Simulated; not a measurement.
# SrTiO3, r2SCAN with spin-orbit coupling: a self-consistent calculation at fixed positions

Program: an electronic-structure code (development build), plane waves with its own PAW datasets. The cell is strained, with displaced atoms. It was generated, and needn't be a real material.

## Input

Lengths are in Å, energies in eV and positions fractional. Keys for the starting density, mixing and convergence are left out.

```yaml
crystal:
  lattice:
    - [3.865477, 0.004885, -0.02044]
    - [0.004885, 3.881165, 0.003453]
    - [-0.02044, 0.003453, 3.890781]
  atoms:
    - { symbol: Sr, position: [0.034446, 0.011275, 0.060528] }
    - { symbol: Ti, position: [0.515765, 0.517731, 0.5265], spin: 1, spin_axis: [-0.00525, 0.00089, 0.99999] }
    - { symbol: O, position: [0.028912, 0.502783, 0.513439] }
    - { symbol: O, position: [0.481648, 0.997722, 0.485293] }
    - { symbol: O, position: [0.508136, 0.494154, 0.011752] }
kpoints:
  mp_grid: { grid: [5, 5, 5], shift: [0.5, 0.0, 0.5] }
magnetization:
  noncollinear: true
  spin_orbit: true
scf:
  occupations: { method: fermi_dirac, width: 0.078 }
hamiltonian:
  pseudopotentials: { kind: paw_fr }
  xc: r2scan
basis:
  ecutwfc: 500
```

## Result

- Free energy: -7769.2553 eV per cell, -1553.8511 eV per atom (its zero depends on the PAW datasets)
- Energy extrapolated to zero smearing: -7769.2553 eV per cell
- Valence electrons: 40
- k-points at the start of the run: 125
- Spin: spinor wavefunctions, with every site's spin moment under 0.01 μB

Electrons near each atom are the smooth valence density's integral over a sphere (radii in Å: Sr 1.40, Ti 1.40, O 0.95). The spheres may overlap, only waves up to 11 Å⁻¹ are summed, and the values aren't ionic charges.

| Atom | Electrons |
|---|---|
| Sr 1 | 8.11 |
| Ti 2 | 12.18 |
| O 3 | 5.80 |
| O 4 | 5.81 |
| O 5 | 5.79 |

Long-wave Fourier components of the smooth valence density, as its integral over the cell times exp(-iG·r), in electrons:

| h k l | d, Å | Re | Im |
|---|---|---|---|
| 0 0 1 | 3.891 | -7.88 | -1.27 |
| 0 1 0 | 3.881 | -7.56 | 0.50 |
| 1 0 0 | 3.865 | -7.74 | -1.74 |
| 1 0 -1 | 2.757 | 6.48 | 1.57 |
| 0 1 1 | 2.750 | 5.85 | -4.41 |
| 0 1 -1 | 2.745 | 6.32 | 1.78 |
| 1 1 0 | 2.742 | 6.29 | -2.34 |
| 1 -1 0 | 2.735 | 6.48 | -0.61 |
| 1 0 1 | 2.728 | 5.60 | -1.52 |
| 1 1 -1 | 2.248 | 8.16 | 0.45 |
| 1 -1 -1 | 2.247 | 8.19 | -0.61 |
| 1 1 1 | 2.235 | 7.63 | -0.32 |
| 1 -1 1 | 2.228 | 7.54 | -1.40 |
| 0 0 2 | 1.945 | 14.6 | -3.32 |

This state isn't known to be the ground state.
